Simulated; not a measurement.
# Se2Na4, PBE: a self-consistent calculation at fixed positions

Program: an electronic-structure code (development build), plane waves with its own PAW datasets. The cell is strained, with displaced atoms. It was generated, and needn't be a real material.

## Input

Lengths are in Å, energies in eV and positions fractional. Keys for the starting density, mixing and convergence are left out.

```yaml
crystal:
  lattice:
    - [-3.261238, -0.05405, 3.330209]
    - [3.333358, -0.032255, 3.40233]
    - [0.021795, 6.984285, -0.086304]
  atoms:
    - { symbol: Se, position: [0.02179, 0.01022, 0.992082] }
    - { symbol: Se, position: [0.500569, 0.493629, 0.483294] }
    - { symbol: Na, position: [0.02634, 0.532037, 0.243434] }
    - { symbol: Na, position: [0.484125, 0.038793, 0.768952] }
    - { symbol: Na, position: [0.023777, 0.489731, 0.761162] }
    - { symbol: Na, position: [0.517559, 0.974636, 0.277194] }
kpoints:
  mp_grid: { grid: [4, 4, 3], shift: [0.0, 0.0, 0.0] }
magnetization:
  spin_polarized: false
scf:
  occupations: { method: cold, width: 0.0345 }
  lower_state_search: "off"
hamiltonian:
  pseudopotentials: { kind: paw }
  xc: pbe
basis:
  ecutwfc: 420
```

## Result

- Free energy: -16889.9531 eV per cell, -2814.9922 eV per atom (its zero depends on the PAW datasets)
- Energy extrapolated to zero smearing: -16889.9531 eV per cell
- Valence electrons: 68
- k-points at the start of the run: 26
- Spin: not polarised

Electrons near each atom are the smooth valence density's integral over a sphere (radii in Å: Se 1.40, Na 1.40). The spheres may overlap, only waves up to 11 Å⁻¹ are summed, and the values aren't ionic charges.

| Atom | Electrons |
|---|---|
| Se 1 | 15.08 |
| Se 2 | 15.07 |
| Na 3 | 8.31 |
| Na 4 | 8.31 |
| Na 5 | 8.29 |
| Na 6 | 8.32 |

Long-wave Fourier components of the smooth valence density, as its integral over the cell times exp(-iG·r), in electrons:

| h k l | d, Å | Re | Im |
|---|---|---|---|
| 0 0 1 | 6.982 | 0.55 | -0.78 |
| 0 1 0 | 4.762 | -0.17 | -1.04 |
| 1 0 0 | 4.659 | -0.23 | -4.15 |
| 0 1 -1 | 3.958 | 19.6 | -2.51 |
| 1 0 -1 | 3.916 | 25.0 | -4.07 |
| 0 1 1 | 3.911 | 29.0 | 1.11 |
| 1 0 1 | 3.836 | 27.7 | -0.20 |
| 0 0 2 | 3.491 | -3.71 | 8.13 |
| 1 1 0 | 3.365 | -3.96 | 1.81 |
| 1 -1 0 | 3.297 | -3.62 | -0.61 |
| 1 1 -1 | 3.062 | -1.26 | -1.29 |
| 1 1 1 | 3.002 | 0.17 | -3.28 |
| 1 -1 -1 | 2.989 | -2.67 | -0.48 |
| 1 -1 1 | 2.973 | 1.96 | -1.15 |

This state isn't known to be the ground state.
